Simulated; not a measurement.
# Sm3Pt3Mg3, a composed functional: a self-consistent calculation at fixed positions

Program: an electronic-structure code (development build), plane waves with its own PAW datasets. The cell is strained, with displaced atoms. It was generated, and needn't be a real material.

## Input

Lengths are in Å, energies in eV and positions fractional. Keys for the starting density, mixing and convergence are left out.

```yaml
crystal:
  lattice:
    - [3.827288, 6.6061, -0.008937]
    - [-3.696017, 6.530311, 0.071984]
    - [-0.044578, 0.020052, 4.307633]
  atoms:
    - { symbol: Sm, position: [0.384498, 0.61683, 0.937853] }
    - { symbol: Sm, position: [0.555031, 0.997795, 0.043947] }
    - { symbol: Sm, position: [0.988161, 0.399273, 0.038298] }
    - { symbol: Pt, position: [0.004277, 0.990696, 0.062372] }
    - { symbol: Mg, position: [0.702096, 0.237322, 0.516177] }
    - { symbol: Mg, position: [0.252479, 0.04335, 0.557182] }
    - { symbol: Mg, position: [0.985346, 0.734381, 0.426284] }
    - { symbol: Pt, position: [0.322443, 0.325363, 0.485413] }
    - { symbol: Pt, position: [0.681208, 0.710552, 0.51485] }
kpoints:
  mp_grid: { grid: [3, 3, 4], shift: [0.0, 0.0, 0.5] }
magnetization:
  spin_polarized: false
scf:
  occupations: { method: fermi_dirac }
  lower_state_search: standard
hamiltonian:
  pseudopotentials: { kind: paw }
  xc: { exchange: r2scan, correlation: pbe }
basis:
  ecutwfc: 500
```

## Result

- Free energy: -68145.8617 eV per cell, -7571.7624 eV per atom (its zero depends on the PAW datasets)
- Energy extrapolated to zero smearing: -68145.6389 eV per cell
- Valence electrons: 132
- k-points at the start of the run: 18
- Spin: not polarised

Electrons near each atom are the smooth valence density's integral over a sphere (radii in Å: Sm 1.40, Pt 1.40, Mg 1.40). The spheres may overlap, only waves up to 11 Å⁻¹ are summed, and the values aren't ionic charges.

| Atom | Electrons |
|---|---|
| Sm 1 | 13.67 |
| Sm 2 | 13.80 |
| Sm 3 | 13.70 |
| Pt 4 | 16.98 |
| Mg 5 | 8.93 |
| Mg 6 | 9.17 |
| Mg 7 | 9.23 |
| Pt 8 | 17.11 |
| Pt 9 | 17.08 |

Long-wave Fourier components of the smooth valence density, as its integral over the cell times exp(-iG·r), in electrons:

| h k l | d, Å | Re | Im |
|---|---|---|---|
| 1 0 0 | 6.584 | -0.94 | -3.30 |
| 1 1 0 | 6.567 | -11.7 | 2.36 |
| 0 1 0 | 6.470 | 5.96 | 1.03 |
| 0 0 1 | 4.307 | -5.52 | -6.88 |
| 2 1 0 | 3.817 | 16.0 | -8.43 |
| 1 -1 0 | 3.760 | 15.8 | 4.02 |
| 1 2 0 | 3.751 | 12.9 | 0.24 |
| 1 0 -1 | 3.627 | 8.11 | 7.88 |
| 0 1 1 | 3.624 | 7.70 | -2.34 |
| 1 1 1 | 3.618 | 25.0 | -3.97 |
| 1 1 -1 | 3.585 | 11.2 | -11.5 |
| 1 0 1 | 3.582 | 15.4 | -14.6 |
| 0 1 -1 | 3.548 | 9.37 | 8.15 |
| 2 0 0 | 3.292 | 8.45 | 1.88 |

This state isn't known to be the ground state.
